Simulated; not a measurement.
# B8Os6Sc2, a composed functional: a self-consistent calculation at fixed positions

Program: an electronic-structure code (development build), plane waves with its own PAW datasets. The cell is a slab in vacuum. It was generated, and needn't be a real material.

## Input

Lengths are in Å, energies in eV and positions fractional. Keys for the starting density, mixing and convergence are left out.

```yaml
crystal:
  lattice:
    - [6.019213, 0.0, 0.0]
    - [-0.599007, -10.744355, 0.0]
    - [0.0, 0.0, 19.54312758]
  atoms:
    - { symbol: B, position: [0.752623, 0.736399, 0.48556248] }
    - { symbol: B, position: [0.371593, 0.21458, 0.53478602] }
    - { symbol: Os, position: [0.625464, 0.361649, 0.53370215] }
    - { symbol: Os, position: [0.474418, 0.821796, 0.53800461] }
    - { symbol: Os, position: [0.429775, 0.563177, 0.49001472] }
    - { symbol: Os, position: [0.611743, 0.066764, 0.48092741] }
    - { symbol: B, position: [0.266546, 0.732427, 0.46489673] }
    - { symbol: B, position: [0.770766, 0.179193, 0.5650645] }
    - { symbol: Sc, position: [0.042752, 0.969533, 0.52236952] }
    - { symbol: Sc, position: [0.046103, 0.491205, 0.436395] }
    - { symbol: B, position: [0.702309, 0.893403, 0.45330369] }
    - { symbol: B, position: [0.37142, 0.385709, 0.47338333] }
    - { symbol: B, position: [0.291925, 0.134304, 0.4349355] }
    - { symbol: B, position: [0.769118, 0.554661, 0.5506577] }
    - { symbol: Os, position: [0.9993, 0.709388, 0.54125468] }
    - { symbol: Os, position: [0.02181, 0.256737, 0.48352148] }
kpoints:
  mp_grid: { grid: [3, 2, 1], shift: [0.5, 0.0, 0.0] }
magnetization:
  spin_polarized: false
scf:
  occupations: { method: gaussian, width: 0.0477 }
  lower_state_search: "off"
hamiltonian:
  pseudopotentials: { kind: paw }
  xc:
    exchange: { pbe: { weight: 1.0, kappa: 0.78, mu: 0.2328 } }
    correlation: pbe
efield:
  axis: 3
  dipole_correction: true
  amplitude: 0.103
basis:
  ecutwfc: 420
```

## Result

- Free energy: -73929.7210 eV per cell, -4620.6076 eV per atom (its zero depends on the PAW datasets)
- Energy extrapolated to zero smearing: -73929.7155 eV per cell
- Valence electrons: 142
- k-points at the start of the run: 4
- Spin: not polarised

Electrons near each atom are the smooth valence density's integral over a sphere (radii in Å: B 1.15, Os 1.40, Sc 1.40). The spheres may overlap, only waves up to 11 Å⁻¹ are summed, and the values aren't ionic charges.

| Atom | Electrons |
|---|---|
| B 1 | 3.14 |
| B 2 | 2.55 |
| Os 3 | 15.02 |
| Os 4 | 14.72 |
| Os 5 | 15.00 |
| Os 6 | 14.76 |
| B 7 | 2.78 |
| B 8 | 2.51 |
| Sc 9 | 9.30 |
| Sc 10 | 9.53 |
| B 11 | 2.82 |
| B 12 | 3.23 |
| B 13 | 2.36 |
| B 14 | 2.65 |
| Os 15 | 15.05 |
| Os 16 | 14.62 |

Long-wave Fourier components of the smooth valence density, as its integral over the cell times exp(-iG·r), in electrons:

| h k l | d, Å | Re | Im |
|---|---|---|---|
| 0 0 1 | 19.543 | -136 | 3.21 |
| 0 1 0 | 10.744 | -7.39 | 1.63 |
| 0 0 2 | 9.772 | 120 | -6.13 |
| 0 1 1 | 9.415 | 1.36 | 0.34 |
| 0 1 -1 | 9.415 | 12.2 | -3.22 |
| 0 1 2 | 7.229 | 5.10 | -2.35 |
| 0 1 -2 | 7.229 | -15.1 | 4.05 |
| 0 0 3 | 6.514 | -97.7 | 8.53 |
| 1 0 0 | 6.010 | -5.73 | 4.98 |
| 1 0 1 | 5.744 | 2.14 | -7.24 |
| 1 0 -1 | 5.744 | 9.90 | -2.37 |
| 0 1 3 | 5.571 | -11.1 | 4.13 |
| 0 1 -3 | 5.571 | 16.0 | -3.86 |
| 1 -1 0 | 5.374 | -10.6 | 8.66 |

This state isn't known to be the ground state.
